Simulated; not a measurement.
# O4K2Ni2, r2SCAN: a self-consistent calculation at fixed positions

Program: an electronic-structure code (development build), plane waves with its own PAW datasets. The cell is a known structure type with other elements put in, at an estimated volume. It was generated, and needn't be a real material.

## Input

Lengths are in Å, energies in eV and positions fractional. Keys for the starting density, mixing and convergence are left out.

```yaml
crystal:
  lattice:
    - [3.838254, 0.0, 0.0]
    - [0.0, 3.838254, 0.0]
    - [0.0, 0.0, 7.964553]
  atoms:
    - { symbol: O, position: [0.75, 0.25, 0.0] }
    - { symbol: O, position: [0.25, 0.75, 0.0] }
    - { symbol: K, position: [0.25, 0.25, 0.6598] }
    - { symbol: K, position: [0.75, 0.75, 0.3402] }
    - { symbol: Ni, position: [0.25, 0.25, 0.0768] }
    - { symbol: Ni, position: [0.75, 0.75, 0.9232] }
    - { symbol: O, position: [0.25, 0.25, 0.3188] }
    - { symbol: O, position: [0.75, 0.75, 0.6812] }
kpoints:
  mp_grid: { grid: [5, 5, 3], shift: [0.0, 0.0, 0.0] }
magnetization:
  spin_polarized: false
scf:
  occupations: { method: methfessel_paxton, width: 0.0687 }
  lower_state_search: "off"
hamiltonian:
  pseudopotentials: { kind: paw }
  xc: r2scan
basis:
  ecutwfc: 500
```

## Result

- Free energy: -17046.8411 eV per cell, -2130.8551 eV per atom (its zero depends on the PAW datasets)
- Energy extrapolated to zero smearing: -17046.8391 eV per cell
- Valence electrons: 78
- k-points at the start of the run: 12
- Spin: not polarised

Electrons near each atom are the smooth valence density's integral over a sphere (radii in Å: O 0.95, K 1.40, Ni 1.38). The spheres may overlap, only waves up to 11 Å⁻¹ are summed, and the values aren't ionic charges.

| Atom | Electrons |
|---|---|
| O 1 | 5.62 |
| O 2 | 5.62 |
| K 3 | 7.84 |
| K 4 | 7.84 |
| Ni 5 | 17.86 |
| Ni 6 | 17.86 |
| O 7 | 5.53 |
| O 8 | 5.53 |

Long-wave Fourier components of the smooth valence density, as its integral over the cell times exp(-iG·r), in electrons:

| h k l | d, Å | Re | Im |
|---|---|---|---|
| 0 0 1 | 7.965 | 28.2 | 0.00 |
| 0 0 2 | 3.982 | 15.0 | 0.00 |
| 0 1 1 | 3.458 | -12.6 | 0.00 |
| 0 1 -1 | 3.458 | 12.6 | 0.00 |
| 1 0 1 | 3.458 | -12.6 | 0.00 |
| 1 0 -1 | 3.458 | 12.6 | 0.00 |
| 0 1 2 | 2.764 | -23.3 | 0.00 |
| 0 1 -2 | 2.764 | 23.3 | 0.00 |
| 1 0 2 | 2.764 | -23.3 | 0.00 |
| 1 0 -2 | 2.764 | 23.3 | 0.00 |
| 1 1 0 | 2.714 | -34.8 | 0.00 |
| 1 -1 0 | 2.714 | 34.8 | 0.00 |
| 0 0 3 | 2.655 | 28.3 | 0.00 |
| 1 1 1 | 2.569 | -6.15 | 0.00 |

This state isn't known to be the ground state.
